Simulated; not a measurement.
# F12Se4, PBE: a self-consistent calculation at fixed positions

Program: an electronic-structure code (development build), plane waves with its own PAW datasets. The cell is a known structure type with other elements put in, then strained and with its atoms displaced. It was generated, and needn't be a real material.

## Input

Lengths are in Å, energies in eV and positions fractional. Keys for the starting density, mixing and convergence are left out.

```yaml
crystal:
  lattice:
    - [5.930211, 0.004912, 0.027861]
    - [0.006486, 7.84197, -0.049707]
    - [0.030771, -0.041578, 6.505546]
  atoms:
    - { symbol: F, position: [0.126236, 0.393848, 0.283896] }
    - { symbol: F, position: [0.837978, 0.623415, 0.806201] }
    - { symbol: F, position: [0.351257, 0.400314, 0.795844] }
    - { symbol: F, position: [0.657467, 0.590988, 0.282221] }
    - { symbol: F, position: [0.220334, 0.103415, 0.119112] }
    - { symbol: F, position: [0.765586, 0.884701, 0.599007] }
    - { symbol: F, position: [0.253822, 0.097614, 0.629879] }
    - { symbol: F, position: [0.730053, 0.891883, 0.100671] }
    - { symbol: Se, position: [0.070497, 0.173155, 0.25397] }
    - { symbol: Se, position: [0.985438, 0.80228, 0.758058] }
    - { symbol: Se, position: [0.482385, 0.177451, 0.761568] }
    - { symbol: Se, position: [0.566111, 0.786701, 0.240757] }
    - { symbol: F, position: [0.867355, 0.264776, 0.054669] }
    - { symbol: F, position: [0.108558, 0.734096, 0.524167] }
    - { symbol: F, position: [0.59796, 0.278687, 0.541009] }
    - { symbol: F, position: [0.368789, 0.738942, 0.049411] }
kpoints:
  mp_grid: { grid: [3, 3, 3], shift: [0.5, 0.5, 0.5] }
magnetization:
  spin_polarized: false
scf:
  occupations: { method: gaussian, width: 0.048 }
  lower_state_search: "off"
hamiltonian:
  pseudopotentials: { kind: paw }
  xc: pbe
basis:
  ecutwfc: 420
```

## Result

- Free energy: -31555.0421 eV per cell, -1972.1901 eV per atom (its zero depends on the PAW datasets)
- Energy extrapolated to zero smearing: -31555.0320 eV per cell
- Valence electrons: 148
- k-points at the start of the run: 14
- Spin: not polarised

Electrons near each atom are the smooth valence density's integral over a sphere (radii in Å: F 0.96, Se 1.40). The spheres may overlap, only waves up to 11 Å⁻¹ are summed, and the values aren't ionic charges.

| Atom | Electrons |
|---|---|
| F 1 | 6.69 |
| F 2 | 6.74 |
| F 3 | 6.63 |
| F 4 | 6.76 |
| F 5 | 7.41 |
| F 6 | 6.71 |
| F 7 | 6.74 |
| F 8 | 6.89 |
| Se 9 | 18.27 |
| Se 10 | 16.32 |
| Se 11 | 15.85 |
| Se 12 | 17.39 |
| F 13 | 6.66 |
| F 14 | 6.72 |
| F 15 | 6.69 |
| F 16 | 6.71 |

Long-wave Fourier components of the smooth valence density, as its integral over the cell times exp(-iG·r), in electrons:

| h k l | d, Å | Re | Im |
|---|---|---|---|
| 0 1 0 | 7.841 | 18.1 | 2.84 |
| 0 0 1 | 6.505 | 3.39 | -1.36 |
| 1 0 0 | 5.930 | 1.06 | 0.22 |
| 0 1 -1 | 5.038 | 0.85 | -1.36 |
| 0 1 1 | 4.976 | 0.28 | 2.75 |
| 1 1 0 | 4.734 | -20.9 | -0.30 |
| 1 -1 0 | 4.726 | 25.6 | -5.36 |
| 1 0 1 | 4.403 | -0.64 | -1.35 |
| 1 0 -1 | 4.362 | -2.28 | 3.02 |
| 0 2 0 | 3.921 | -46.7 | -4.92 |
| 1 -1 1 | 3.851 | 53.6 | 7.80 |
| 1 1 -1 | 3.828 | 57.4 | -16.4 |
| 1 1 1 | 3.827 | -58.5 | -12.5 |
| 1 -1 -1 | 3.796 | -55.4 | 22.1 |

This state isn't known to be the ground state.
